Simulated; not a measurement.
# SnBrRe2O4, r2SCAN with spin-orbit coupling: a self-consistent calculation at fixed positions

Program: an electronic-structure code (development build), plane waves with its own PAW datasets. The cell is a known structure type with other elements put in, at an estimated volume. It was generated, and needn't be a real material.

## Input

Lengths are in Å, energies in eV and positions fractional. Keys for the starting density, mixing and convergence are left out.

```yaml
crystal:
  lattice:
    - [3.497072, 0.0, 0.0]
    - [0.0, 3.497072, 0.0]
    - [0.0, 0.0, 8.257815]
  atoms:
    - { symbol: Sn, position: [0.0, 0.0, 0.0] }
    - { symbol: Br, position: [0.0, 0.0, 0.5] }
    - { symbol: Re, position: [0.5, 0.5, 0.7277], spin: 2, spin_axis: [0.56527, -0.71497, 0.41145] }
    - { symbol: Re, position: [0.5, 0.5, 0.2723], spin: 2, spin_axis: [0.56527, -0.71497, 0.41145] }
    - { symbol: O, position: [0.5, 0.0, 0.85] }
    - { symbol: O, position: [0.0, 0.5, 0.85] }
    - { symbol: O, position: [0.5, 0.0, 0.15] }
    - { symbol: O, position: [0.0, 0.5, 0.15] }
kpoints:
  mp_grid: { grid: [5, 5, 2], shift: [0.5, 0.5, 0.5] }
magnetization:
  noncollinear: true
  spin_orbit: true
scf:
  occupations: { method: fermi_dirac }
hamiltonian:
  pseudopotentials: { kind: paw_fr }
  xc: r2scan
basis:
  ecutwfc: 500
```

## Result

- Free energy: -32797.7955 eV per cell, -4099.7244 eV per atom (its zero depends on the PAW datasets)
- Energy extrapolated to zero smearing: -32797.7438 eV per cell
- Valence electrons: 75
- k-points at the start of the run: 25
- Spin: spinor wavefunctions, with every site's spin moment under 0.01 μB

Electrons near each atom are the smooth valence density's integral over a sphere (radii in Å: Sn 1.40, Br 1.40, Re 1.40, O 0.95). The spheres may overlap, only waves up to 11 Å⁻¹ are summed, and the values aren't ionic charges.

| Atom | Electrons |
|---|---|
| Sn 1 | 12.67 |
| Br 2 | 6.10 |
| Re 3 | 13.87 |
| Re 4 | 13.87 |
| O 5 | 5.88 |
| O 6 | 5.88 |
| O 7 | 5.88 |
| O 8 | 5.88 |

Long-wave Fourier components of the smooth valence density, as its integral over the cell times exp(-iG·r), in electrons:

| h k l | d, Å | Re | Im |
|---|---|---|---|
| 0 0 1 | 8.258 | 16.3 | 0.00 |
| 0 0 2 | 4.129 | -12.3 | 0.00 |
| 0 1 0 | 3.497 | -6.26 | 0.00 |
| 1 0 0 | 3.497 | -6.26 | 0.00 |
| 0 1 1 | 3.220 | 7.83 | 0.00 |
| 0 1 -1 | 3.220 | 7.83 | 0.00 |
| 1 0 1 | 3.220 | 7.83 | 0.00 |
| 1 0 -1 | 3.220 | 7.83 | 0.00 |
| 0 0 3 | 2.753 | -5.07 | 0.00 |
| 0 1 2 | 2.668 | 23.3 | 0.00 |
| 0 1 -2 | 2.668 | 23.3 | 0.00 |
| 1 0 2 | 2.668 | 23.3 | 0.00 |
| 1 0 -2 | 2.668 | 23.3 | 0.00 |
| 1 1 0 | 2.473 | 6.42 | 0.00 |

This state isn't known to be the ground state.
